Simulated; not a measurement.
# F6Au3LuBa2, r2SCAN: a self-consistent calculation at fixed positions

Program: an electronic-structure code (development build), plane waves with its own PAW datasets. The cell is a known structure type with other elements put in, then strained and with its atoms displaced. It was generated, and needn't be a real material.

## Input

Lengths are in Å, energies in eV and positions fractional. Keys for the starting density, mixing and convergence are left out.

```yaml
crystal:
  lattice:
    - [4.062916, 0.04426, 0.00532]
    - [0.04426, 4.124188, -0.053926]
    - [0.016407, -0.166289, 12.273537]
  atoms:
    - { symbol: F, position: [0.992306, 0.994775, 0.155593] }
    - { symbol: F, position: [0.96985, 0.982961, 0.845632] }
    - { symbol: Au, position: [0.01977, 0.98813, 0.367538] }
    - { symbol: Au, position: [0.005687, 0.986116, 0.634687] }
    - { symbol: Lu, position: [0.488292, 0.512197, 0.492468] }
    - { symbol: Ba, position: [0.479079, 0.502479, 0.196364] }
    - { symbol: Ba, position: [0.515206, 0.497568, 0.806139] }
    - { symbol: Au, position: [0.997999, 0.010813, 0.999167] }
    - { symbol: F, position: [0.007754, 0.507831, 0.381964] }
    - { symbol: F, position: [0.488873, 0.002515, 0.382179] }
    - { symbol: F, position: [0.01484, 0.503942, 0.618658] }
    - { symbol: F, position: [0.506582, 0.983011, 0.623224] }
kpoints:
  mp_grid: { grid: [5, 5, 2], shift: [0.5, 0.0, 0.0] }
magnetization:
  spin_polarized: false
scf:
  occupations: { method: fermi_dirac }
  lower_state_search: "off"
hamiltonian:
  pseudopotentials: { kind: paw }
  xc: r2scan
basis:
  ecutwfc: 500
```

## Result

- Free energy: -71018.4328 eV per cell, -5918.2027 eV per atom (its zero depends on the PAW datasets)
- Energy extrapolated to zero smearing: -71018.3492 eV per cell
- Valence electrons: 144
- k-points at the start of the run: 26
- Spin: not polarised

Electrons near each atom are the smooth valence density's integral over a sphere (radii in Å: F 0.96, Au 1.40, Lu 1.40, Ba 1.40). The spheres may overlap, only waves up to 11 Å⁻¹ are summed, and the values aren't ionic charges.

| Atom | Electrons |
|---|---|
| F 1 | 6.78 |
| F 2 | 6.80 |
| Au 3 | 18.44 |
| Au 4 | 18.34 |
| Lu 5 | 22.74 |
| Ba 6 | 7.35 |
| Ba 7 | 7.34 |
| Au 8 | 18.20 |
| F 9 | 6.84 |
| F 10 | 6.86 |
| F 11 | 6.82 |
| F 12 | 6.83 |

Long-wave Fourier components of the smooth valence density, as its integral over the cell times exp(-iG·r), in electrons:

| h k l | d, Å | Re | Im |
|---|---|---|---|
| 0 0 1 | 12.270 | -36.5 | -0.77 |
| 0 0 2 | 6.135 | 21.2 | 2.49 |
| 0 1 0 | 4.122 | 25.3 | 4.71 |
| 0 0 3 | 4.090 | 13.2 | -3.15 |
| 1 0 0 | 4.062 | 25.3 | -3.37 |
| 0 1 -1 | 3.940 | 18.7 | -5.45 |
| 0 1 1 | 3.877 | 17.2 | -3.01 |
| 1 0 1 | 3.860 | 14.7 | 5.55 |
| 1 0 -1 | 3.853 | 20.7 | 3.62 |
| 0 1 -2 | 3.465 | -6.38 | 1.65 |
| 1 0 2 | 3.392 | -5.36 | -3.26 |
| 1 0 -2 | 3.382 | -5.91 | 0.30 |
| 0 1 2 | 3.380 | -6.00 | -1.62 |
| 0 0 4 | 3.068 | -22.3 | 5.08 |

This state isn't known to be the ground state.
